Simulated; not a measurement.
# Cs3As9Ga2, r2SCAN: a self-consistent calculation at fixed positions

Program: an electronic-structure code (development build), plane waves with its own PAW datasets. The cell is a known structure type with other elements put in, at an estimated volume. It was generated, and needn't be a real material.

## Input

Lengths are in Å, energies in eV and positions fractional. Keys for the starting density, mixing and convergence are left out.

```yaml
crystal:
  lattice:
    - [3.588247, 6.215024, 0.0]
    - [-3.588247, 6.215024, 0.0]
    - [0.0, 0.0, 8.786105]
  atoms:
    - { symbol: Cs, position: [0.3333, 0.3334, 0.3241] }
    - { symbol: Cs, position: [0.6667, 0.6666, 0.6759] }
    - { symbol: As, position: [0.3569, 0.8484, 0.3219] }
    - { symbol: As, position: [0.7947, 0.3569, 0.3219] }
    - { symbol: As, position: [0.8484, 0.7947, 0.3219] }
    - { symbol: As, position: [0.2053, 0.1516, 0.6781] }
    - { symbol: As, position: [0.1516, 0.6431, 0.6781] }
    - { symbol: As, position: [0.6431, 0.2053, 0.6781] }
    - { symbol: As, position: [0.4705, 0.5295, 0.0] }
    - { symbol: As, position: [0.0, 0.4705, 0.0] }
    - { symbol: As, position: [0.5295, 0.0, 0.0] }
    - { symbol: Cs, position: [0.0, 0.0, 0.0] }
    - { symbol: Ga, position: [0.3333, 0.3334, 0.8139] }
    - { symbol: Ga, position: [0.6667, 0.6666, 0.1861] }
kpoints:
  mp_grid: { grid: [3, 3, 2], shift: [0.0, 0.0, 0.0] }
magnetization:
  spin_polarized: false
scf:
  occupations: { method: gaussian, width: 0.0127 }
  lower_state_search: "off"
hamiltonian:
  pseudopotentials: { kind: paw }
  xc: r2scan
basis:
  ecutwfc: 500
```

## Result

- Free energy: -68411.7978 eV per cell, -4886.5570 eV per atom (its zero depends on the PAW datasets)
- Energy extrapolated to zero smearing: -68411.7969 eV per cell
- Valence electrons: 188
- k-points at the start of the run: 8
- Spin: not polarised

Electrons near each atom are the smooth valence density's integral over a sphere (radii in Å: Cs 1.40, As 1.40, Ga 1.40). The spheres may overlap, only waves up to 11 Å⁻¹ are summed, and the values aren't ionic charges.

| Atom | Electrons |
|---|---|
| Cs 1 | 6.74 |
| Cs 2 | 6.74 |
| As 3 | 13.83 |
| As 4 | 13.83 |
| As 5 | 13.83 |
| As 6 | 13.83 |
| As 7 | 13.83 |
| As 8 | 13.83 |
| As 9 | 13.76 |
| As 10 | 13.76 |
| As 11 | 13.76 |
| Cs 12 | 6.74 |
| Ga 13 | 12.64 |
| Ga 14 | 12.64 |

Long-wave Fourier components of the smooth valence density, as its integral over the cell times exp(-iG·r), in electrons:

| h k l | d, Å | Re | Im |
|---|---|---|---|
| 0 0 1 | 8.786 | 15.8 | 0.00 |
| 0 1 0 | 6.215 | -18.4 | 0.00 |
| 1 0 0 | 6.215 | -18.3 | 0.00 |
| 1 1 0 | 6.215 | -18.3 | 0.00 |
| 0 1 1 | 5.074 | 20.7 | 0.00 |
| 0 1 -1 | 5.074 | -42.2 | 0.00 |
| 1 0 1 | 5.074 | 20.7 | 0.00 |
| 1 0 -1 | 5.074 | -42.2 | 0.00 |
| 1 1 1 | 5.074 | -42.2 | 0.00 |
| 1 1 -1 | 5.074 | 20.7 | 0.00 |
| 0 0 2 | 4.393 | -24.6 | 0.00 |
| 1 -1 0 | 3.588 | -1.38 | -6.52 |
| 1 2 0 | 3.588 | -1.38 | -6.52 |
| 2 1 0 | 3.588 | -1.38 | 6.52 |

This state isn't known to be the ground state.
